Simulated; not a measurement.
# Ba2P2Cu2, r2SCAN with spin-orbit coupling: a self-consistent calculation at fixed positions

Program: an electronic-structure code (development build), plane waves with its own PAW datasets. The cell is a known structure type with other elements put in, at an estimated volume. It was generated, and needn't be a real material.

## Input

Lengths are in Å, energies in eV and positions fractional. Keys for the starting density, mixing and convergence are left out.

```yaml
crystal:
  lattice:
    - [2.166751, 3.752923, 0.0]
    - [-2.166751, 3.752923, 0.0]
    - [0.0, 0.0, 8.508932]
  atoms:
    - { symbol: Ba, position: [0.0, 0.0, 0.0] }
    - { symbol: Ba, position: [0.0, 0.0, 0.5] }
    - { symbol: P, position: [0.3333, 0.3334, 0.25] }
    - { symbol: P, position: [0.6666, 0.6667, 0.75] }
    - { symbol: Cu, position: [0.3333, 0.3334, 0.75], spin: 1, spin_axis: [0.0, 0.0, 1.0] }
    - { symbol: Cu, position: [0.6666, 0.6667, 0.25], spin: 1, spin_axis: [0.0, 0.0, 1.0] }
kpoints:
  mp_grid: { grid: [5, 5, 2], shift: [0.0, 0.0, 0.5] }
magnetization:
  noncollinear: true
  spin_orbit: true
scf:
  occupations: { method: fermi_dirac, width: 0.0179 }
hamiltonian:
  pseudopotentials: { kind: paw_fr }
  xc: r2scan
basis:
  ecutwfc: 500
```

## Result

- Free energy: -26684.0738 eV per cell, -4447.3456 eV per atom (its zero depends on the PAW datasets)
- Energy extrapolated to zero smearing: -26684.0738 eV per cell
- Valence electrons: 68
- k-points at the start of the run: 15
- Spin: spinor wavefunctions, with every site's spin moment under 0.01 μB

Electrons near each atom are the smooth valence density's integral over a sphere (radii in Å: Ba 1.40, P 1.39, Cu 1.40). The spheres may overlap, only waves up to 11 Å⁻¹ are summed, and the values aren't ionic charges.

| Atom | Electrons |
|---|---|
| Ba 1 | 7.41 |
| Ba 2 | 7.41 |
| P 3 | 4.58 |
| P 4 | 4.58 |
| Cu 5 | 18.52 |
| Cu 6 | 18.52 |

Long-wave Fourier components of the smooth valence density, as the integral over the cell of the density times exp(-iG·r), in electrons:

| h k l | d, Å | Re | Im |
|---|---|---|---|
| 0 0 2 | 4.255 | -28.2 | 0.00 |
| 1 1 0 | 3.753 | -8.97 | 0.00 |
| 0 1 0 | 3.753 | -8.98 | 0.01 |
| 1 0 0 | 3.753 | -8.98 | -0.01 |
| 1 1 1 | 3.434 | -22.5 | 0.00 |
| 1 1 -1 | 3.434 | 22.5 | 0.00 |
| 0 1 1 | 3.434 | 22.5 | -0.01 |
| 0 1 -1 | 3.434 | -22.5 | 0.01 |
| 1 0 1 | 3.434 | 22.5 | 0.01 |
| 1 0 -1 | 3.434 | -22.5 | -0.01 |
| 1 1 2 | 2.814 | 21.8 | 0.00 |
| 1 1 -2 | 2.814 | 21.8 | 0.00 |
| 0 1 2 | 2.814 | 21.8 | 0.00 |
| 0 1 -2 | 2.814 | 21.8 | 0.00 |

This state isn't known to be the ground state.
